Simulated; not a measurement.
# C2OH5I, a composed functional: a self-consistent calculation at fixed positions

Program: an electronic-structure code (development build), plane waves with its own PAW datasets. The system is an isolated atom, molecule or cluster in a periodic box.

## Input

Lengths are in Å, energies in eV and positions fractional. Keys for the starting density, mixing and convergence are left out.

```yaml
crystal:
  lattice:
    - [15.586389, 0.0, 0.0]
    - [0.0, 14.379735, 0.0]
    - [0.0, 0.0, 13.619906]
  atoms:
    - { symbol: C, position: [0.526949891, 0.533708095, 0.480774273] }
    - { symbol: O, position: [0.463476177, 0.528420344, 0.555664129] }
    - { symbol: C, position: [0.409112606, 0.454531095, 0.531403981] }
    - { symbol: H, position: [0.542885127, 0.609235121, 0.471682497] }
    - { symbol: I, position: [0.639487026, 0.457694135, 0.522691187] }
    - { symbol: H, position: [0.502691498, 0.510862675, 0.412564926] }
    - { symbol: H, position: [0.44497678, 0.390764879, 0.532245251] }
    - { symbol: H, position: [0.360512974, 0.447085391, 0.587435074] }
    - { symbol: H, position: [0.379872141, 0.464267536, 0.466267456] }
kpoints:
  mp_grid: { grid: [1, 1, 1], shift: [0.0, 0.0, 0.0] }
magnetization:
  spin_polarized: false
scf:
  occupations: { method: fermi_dirac }
  lower_state_search: "off"
hamiltonian:
  pseudopotentials: { kind: paw }
  xc: { exchange: r2scan, correlation: pbesol }
basis:
  ecutwfc: 500
```

## Result

- Free energy: -8692.5974 eV per cell, -965.8442 eV per atom (its zero depends on the PAW datasets)
- Energy extrapolated to zero smearing: -8692.5974 eV per cell
- Valence electrons: 36
- k-points at the start of the run: 1
- Spin: not polarised

Electrons near each atom are the smooth valence density's integral over a sphere (radii in Å: C 1.06, O 0.95, H 0.66, I 1.40). The spheres may overlap, only waves up to 11 Å⁻¹ are summed, and the values aren't ionic charges.

| Atom | Electrons |
|---|---|
| C 1 | 4.55 |
| O 2 | 6.01 |
| C 3 | 4.97 |
| H 4 | 0.85 |
| I 5 | 15.15 |
| H 6 | 0.94 |
| H 7 | 0.92 |
| H 8 | 0.91 |
| H 9 | 1.01 |

Long-wave Fourier components of the smooth valence density, as its integral over the cell times exp(-iG·r), in electrons:

| h k l | d, Å | Re | Im |
|---|---|---|---|
| 1 0 0 | 15.586 | -27.7 | 8.60 |
| 0 1 0 | 14.380 | -33.7 | -4.04 |
| 0 0 1 | 13.620 | -34.1 | 4.59 |
| 1 1 0 | 10.569 | 28.1 | -5.94 |
| 1 -1 0 | 10.569 | 23.9 | -10.2 |
| 1 0 1 | 10.256 | 25.8 | -11.8 |
| 1 0 -1 | 10.256 | 26.7 | -4.98 |
| 0 1 1 | 9.888 | 32.8 | -0.45 |
| 0 1 -1 | 9.888 | 31.1 | 8.21 |
| 1 1 1 | 8.350 | -26.7 | 9.37 |
| 1 1 -1 | 8.350 | -26.4 | 2.27 |
| 1 -1 1 | 8.350 | -21.5 | 12.8 |
| 1 -1 -1 | 8.350 | -23.6 | 7.03 |
| 2 0 0 | 7.793 | 9.59 | -8.78 |

This state isn't known to be the ground state.
